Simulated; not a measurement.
# Cd2Cu2F8, PBE: a self-consistent calculation at fixed positions

Program: an electronic-structure code (development build), plane waves with its own PAW datasets. The cell is a slab in vacuum. It was generated, and needn't be a real material.

## Input

Lengths are in Å, energies in eV and positions fractional. Keys for the starting density, mixing and convergence are left out.

```yaml
crystal:
  lattice:
    - [5.423176, 0.0, 0.0]
    - [2.683985, 5.89233, 0.0]
    - [0.0, 0.0, 13.693464]
  atoms:
    - { symbol: Cd, position: [0.204509, 0.528718, 0.039389] }
    - { symbol: Cd, position: [0.62819, 0.767618, 0.221725] }
    - { symbol: Cu, position: [0.912265, 0.122182, 0.121075] }
    - { symbol: Cu, position: [0.304462, 0.358253, 0.328265] }
    - { symbol: F, position: [0.163862, 0.056065, 0.231413] }
    - { symbol: F, position: [0.414859, 0.819955, 0.069687] }
    - { symbol: F, position: [0.847447, 0.913362, 0.120645] }
    - { symbol: F, position: [0.663883, 0.095088, 0.306038] }
    - { symbol: F, position: [0.451244, 0.477821, 0.193668] }
    - { symbol: F, position: [0.67412, 0.304265, 0.027187] }
    - { symbol: F, position: [0.969605, 0.639693, 0.332203] }
    - { symbol: F, position: [0.956454, 0.419617, 0.149254] }
kpoints:
  mp_grid: { grid: [4, 3, 1], shift: [0.0, 0.5, 0.0] }
magnetization:
  spin_polarized: false
scf:
  occupations: { method: fermi_dirac }
  lower_state_search: "off"
hamiltonian:
  pseudopotentials: { kind: paw }
  xc: pbe
basis:
  ecutwfc: 420
```

## Result

- Free energy: -36219.8252 eV per cell, -3018.3188 eV per atom (its zero depends on the PAW datasets)
- Energy extrapolated to zero smearing: -36219.6985 eV per cell
- Valence electrons: 134
- k-points at the start of the run: 7
- Spin: not polarised

Electrons near each atom are the smooth valence density's integral over a sphere (radii in Å: Cd 1.40, Cu 1.40, F 0.96). The spheres may overlap, only waves up to 11 Å⁻¹ are summed, and the values aren't ionic charges.

| Atom | Electrons |
|---|---|
| Cd 1 | 18.29 |
| Cd 2 | 18.41 |
| Cu 3 | 20.19 |
| Cu 4 | 18.11 |
| F 5 | 6.62 |
| F 6 | 6.61 |
| F 7 | 6.94 |
| F 8 | 6.61 |
| F 9 | 6.62 |
| F 10 | 6.66 |
| F 11 | 6.64 |
| F 12 | 6.64 |

Long-wave Fourier components of the smooth valence density, as its integral over the cell times exp(-iG·r), in electrons:

| h k l | d, Å | Re | Im |
|---|---|---|---|
| 0 0 1 | 13.694 | 46.6 | -93.9 |
| 0 0 2 | 6.847 | -21.4 | -34.3 |
| 0 1 0 | 5.892 | -12.2 | -6.71 |
| 0 1 1 | 5.412 | -5.54 | 3.56 |
| 0 1 -1 | 5.412 | 0.88 | -0.05 |
| 1 0 0 | 4.935 | 3.15 | -2.09 |
| 1 1 0 | 4.918 | -2.00 | 20.4 |
| 1 0 1 | 4.643 | 13.1 | 4.76 |
| 1 0 -1 | 4.643 | 6.22 | 3.42 |
| 1 1 1 | 4.628 | 29.0 | 6.70 |
| 1 1 -1 | 4.628 | 12.4 | -11.5 |
| 0 0 3 | 4.564 | 10.7 | -11.7 |
| 0 1 2 | 4.466 | -4.40 | -15.8 |
| 0 1 -2 | 4.466 | -16.6 | 8.32 |

This state isn't known to be the ground state.
